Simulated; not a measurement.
# Eu4Os4Ge4, a composed functional: a self-consistent calculation at fixed positions

Program: an electronic-structure code (development build), plane waves with its own PAW datasets. The cell is a known structure type with other elements put in, at an estimated volume. It was generated, and needn't be a real material.

## Input

Lengths are in Å, energies in eV and positions fractional. Keys for the starting density, mixing and convergence are left out.

```yaml
crystal:
  lattice:
    - [2.091682, 3.622897, 0.0]
    - [-2.091682, 3.622897, 0.0]
    - [0.0, 0.0, 17.697336]
  atoms:
    - { symbol: Eu, position: [0.0, 0.0, 0.0] }
    - { symbol: Eu, position: [0.0, 0.0, 0.5] }
    - { symbol: Eu, position: [0.0, 0.0, 0.25] }
    - { symbol: Eu, position: [0.0, 0.0, 0.75] }
    - { symbol: Os, position: [0.6667, 0.6666, 0.14673] }
    - { symbol: Os, position: [0.3334, 0.3333, 0.64673] }
    - { symbol: Os, position: [0.6667, 0.6666, 0.35327] }
    - { symbol: Os, position: [0.3333, 0.3333, 0.85327] }
    - { symbol: Ge, position: [0.3333, 0.3334, 0.11419] }
    - { symbol: Ge, position: [0.6666, 0.6667, 0.61419] }
    - { symbol: Ge, position: [0.3333, 0.3334, 0.38581] }
    - { symbol: Ge, position: [0.6667, 0.6667, 0.88581] }
kpoints:
  mp_grid: { grid: [5, 5, 1], shift: [0.0, 0.0, 0.5] }
magnetization:
  spin_polarized: false
scf:
  occupations: { method: fermi_dirac, width: 0.0485 }
  lower_state_search: standard
hamiltonian:
  pseudopotentials: { kind: paw }
  xc: { exchange: r2scan, correlation: pbe }
basis:
  ecutwfc: 500
```

## Result

- Free energy: -97880.7330 eV per cell, -8156.7277 eV per atom (its zero depends on the PAW datasets)
- Energy extrapolated to zero smearing: -97880.6695 eV per cell
- Valence electrons: 188
- k-points at the start of the run: 9
- Spin: not polarised

Electrons near each atom are the smooth valence density's integral over a sphere (radii in Å: Eu 1.40, Os 1.40, Ge 1.40). The spheres may overlap, only waves up to 11 Å⁻¹ are summed, and the values aren't ionic charges.

| Atom | Electrons |
|---|---|
| Eu 1 | 14.63 |
| Eu 2 | 14.63 |
| Eu 3 | 14.65 |
| Eu 4 | 14.65 |
| Os 5 | 14.89 |
| Os 6 | 14.89 |
| Os 7 | 14.89 |
| Os 8 | 14.89 |
| Ge 9 | 13.28 |
| Ge 10 | 13.28 |
| Ge 11 | 13.28 |
| Ge 12 | 13.28 |

Long-wave Fourier components of the smooth valence density, as its integral over the cell times exp(-iG·r), in electrons:

| h k l | d, Å | Re | Im |
|---|---|---|---|
| 0 0 2 | 8.849 | -8.99 | 0.00 |
| 0 0 4 | 4.424 | -36.3 | 0.00 |
| 0 1 0 | 3.623 | 1.29 | 0.00 |
| 1 0 0 | 3.623 | 1.29 | 0.00 |
| 1 1 0 | 3.623 | 1.29 | 0.00 |
| 0 1 1 | 3.549 | 5.35 | 0.02 |
| 0 1 -1 | 3.549 | -5.35 | -0.02 |
| 1 0 1 | 3.549 | 5.33 | -0.01 |
| 1 0 -1 | 3.549 | -5.31 | 0.01 |
| 1 1 1 | 3.549 | -5.33 | -0.01 |
| 1 1 -1 | 3.549 | 5.31 | 0.01 |
| 0 1 2 | 3.353 | 2.63 | 0.00 |
| 0 1 -2 | 3.353 | 2.63 | 0.00 |
| 1 0 2 | 3.353 | 2.64 | 0.01 |

This state isn't known to be the ground state.
